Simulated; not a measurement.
# Si2Ru3Ho, LDA: a self-consistent calculation at fixed positions

Program: an electronic-structure code (development build), plane waves with its own PAW datasets. The cell is a known structure type with other elements put in, at an estimated volume. It was generated, and needn't be a real material.

## Input

Lengths are in Å, energies in eV and positions fractional. Keys for the starting density, mixing and convergence are left out.

```yaml
crystal:
  lattice:
    - [2.896985, 5.017724, 0.0]
    - [-2.896985, 5.017724, 0.0]
    - [0.0, 0.0, 3.19744]
  atoms:
    - { symbol: Si, position: [0.3333, 0.3334, 0.0] }
    - { symbol: Si, position: [0.6666, 0.6667, 0.0] }
    - { symbol: Ru, position: [0.5, 0.5, 0.5] }
    - { symbol: Ru, position: [0.5, 0.0, 0.5] }
    - { symbol: Ru, position: [0.0, 0.5, 0.5] }
    - { symbol: Ho, position: [0.0, 0.0, 0.0] }
kpoints:
  mp_grid: { grid: [4, 4, 6], shift: [0.0, 0.0, 0.5] }
magnetization:
  spin_polarized: false
scf:
  occupations: { method: methfessel_paxton, width: 0.0649 }
  lower_state_search: "off"
hamiltonian:
  pseudopotentials: { kind: paw }
  xc: lda
basis:
  ecutwfc: 420
```

## Result

- Free energy: -29592.6162 eV per cell, -4932.1027 eV per atom (its zero depends on the PAW datasets)
- Energy extrapolated to zero smearing: -29592.6113 eV per cell
- Valence electrons: 77
- k-points at the start of the run: 21
- Spin: not polarised

Electrons near each atom are the smooth valence density's integral over a sphere (radii in Å: Si 1.40, Ru 1.40, Ho 1.40). The spheres may overlap, only waves up to 11 Å⁻¹ are summed, and the values aren't ionic charges.

| Atom | Electrons |
|---|---|
| Si 1 | 4.52 |
| Si 2 | 4.52 |
| Ru 3 | 15.60 |
| Ru 4 | 15.59 |
| Ru 5 | 15.59 |
| Ho 6 | 18.92 |

Long-wave Fourier components of the smooth valence density, as the integral over the cell of the density times exp(-iG·r), in electrons:

| h k l | d, Å | Re | Im |
|---|---|---|---|
| 0 1 0 | 5.018 | 1.71 | 0.00 |
| 1 0 0 | 5.018 | 1.71 | 0.00 |
| 1 1 0 | 5.018 | 1.71 | 0.00 |
| 0 0 1 | 3.197 | -14.0 | 0.00 |
| 1 -1 0 | 2.897 | 5.69 | 0.00 |
| 1 2 0 | 2.897 | 5.69 | 0.00 |
| 2 1 0 | 2.897 | 5.69 | 0.00 |
| 0 1 1 | 2.696 | 20.5 | 0.00 |
| 0 1 -1 | 2.696 | 20.5 | 0.00 |
| 1 0 1 | 2.696 | 20.5 | 0.00 |
| 1 0 -1 | 2.696 | 20.5 | 0.00 |
| 1 1 1 | 2.696 | 20.5 | 0.00 |
| 1 1 -1 | 2.696 | 20.5 | 0.00 |
| 0 2 0 | 2.509 | 35.1 | 0.00 |

This state isn't known to be the ground state. Spin polarisation was switched off, and a magnetic state may lie much lower.
